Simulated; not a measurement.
# Na4HgP2, PBE: a self-consistent calculation at fixed positions

Program: an electronic-structure code (development build), plane waves with its own PAW datasets. The cell is a slab in vacuum. It was generated, and needn't be a real material.

## Input

Lengths are in Å, energies in eV and positions fractional. Keys for the starting density, mixing and convergence are left out.

```yaml
crystal:
  lattice:
    - [5.066411, 0.0, 0.0]
    - [-2.502473, 8.797857, 0.0]
    - [0.0, 0.0, 18.98040179]
  atoms:
    - { symbol: Na, position: [0.537415, 0.572155, 0.55039446] }
    - { symbol: Na, position: [0.924412, 0.358, 0.45510312] }
    - { symbol: Hg, position: [0.223461, 0.960469, 0.50037649] }
    - { symbol: P, position: [0.370427, 0.23327, 0.52198135] }
    - { symbol: P, position: [0.082702, 0.682358, 0.47839451] }
    - { symbol: Na, position: [0.807753, 0.128759, 0.59276537] }
    - { symbol: Na, position: [0.643158, 0.778392, 0.40723463] }
kpoints:
  mp_grid: { grid: [4, 2, 1], shift: [0.5, 0.0, 0.0] }
magnetization:
  spin_polarized: false
scf:
  occupations: { method: fermi_dirac }
hamiltonian:
  pseudopotentials: { kind: paw }
  xc: pbe
basis:
  ecutwfc: 420
efield:
  axis: 3
  dipole_correction: true
```

## Result

- Free energy: -21271.5489 eV per cell, -3038.7927 eV per atom (its zero depends on the PAW datasets)
- Energy extrapolated to zero smearing: -21271.5477 eV per cell
- Valence electrons: 66
- k-points at the start of the run: 4
- Spin: not polarised

Electrons near each atom are the smooth valence density's integral over a sphere (radii in Å: Na 1.40, Hg 1.40, P 1.39). The spheres may overlap, only waves up to 11 Å⁻¹ are summed, and the values aren't ionic charges.

| Atom | Electrons |
|---|---|
| Na 1 | 8.19 |
| Na 2 | 8.21 |
| Hg 3 | 18.65 |
| P 4 | 4.32 |
| P 5 | 4.31 |
| Na 6 | 8.19 |
| Na 7 | 8.19 |

Long-wave Fourier components of the smooth valence density, as its integral over the cell times exp(-iG·r), in electrons:

| h k l | d, Å | Re | Im |
|---|---|---|---|
| 0 0 1 | 18.980 | -61.4 | 0.35 |
| 0 0 2 | 9.490 | 49.2 | -0.60 |
| 0 1 0 | 8.798 | 11.1 | 3.51 |
| 0 1 1 | 7.982 | -4.29 | -1.36 |
| 0 1 -1 | 7.982 | -16.5 | -5.06 |
| 0 1 2 | 6.452 | -0.92 | -0.51 |
| 0 1 -2 | 6.452 | 18.1 | 5.35 |
| 0 0 3 | 6.327 | -33.0 | 0.68 |
| 0 1 3 | 5.136 | 2.06 | 1.34 |
| 0 1 -3 | 5.136 | -15.4 | -4.30 |
| 1 0 0 | 4.873 | 0.76 | -2.45 |
| 1 -1 0 | 4.864 | 0.27 | -4.09 |
| 0 0 4 | 4.745 | 17.4 | -0.57 |
| 1 0 1 | 4.720 | -1.19 | 3.64 |

This state isn't known to be the ground state.
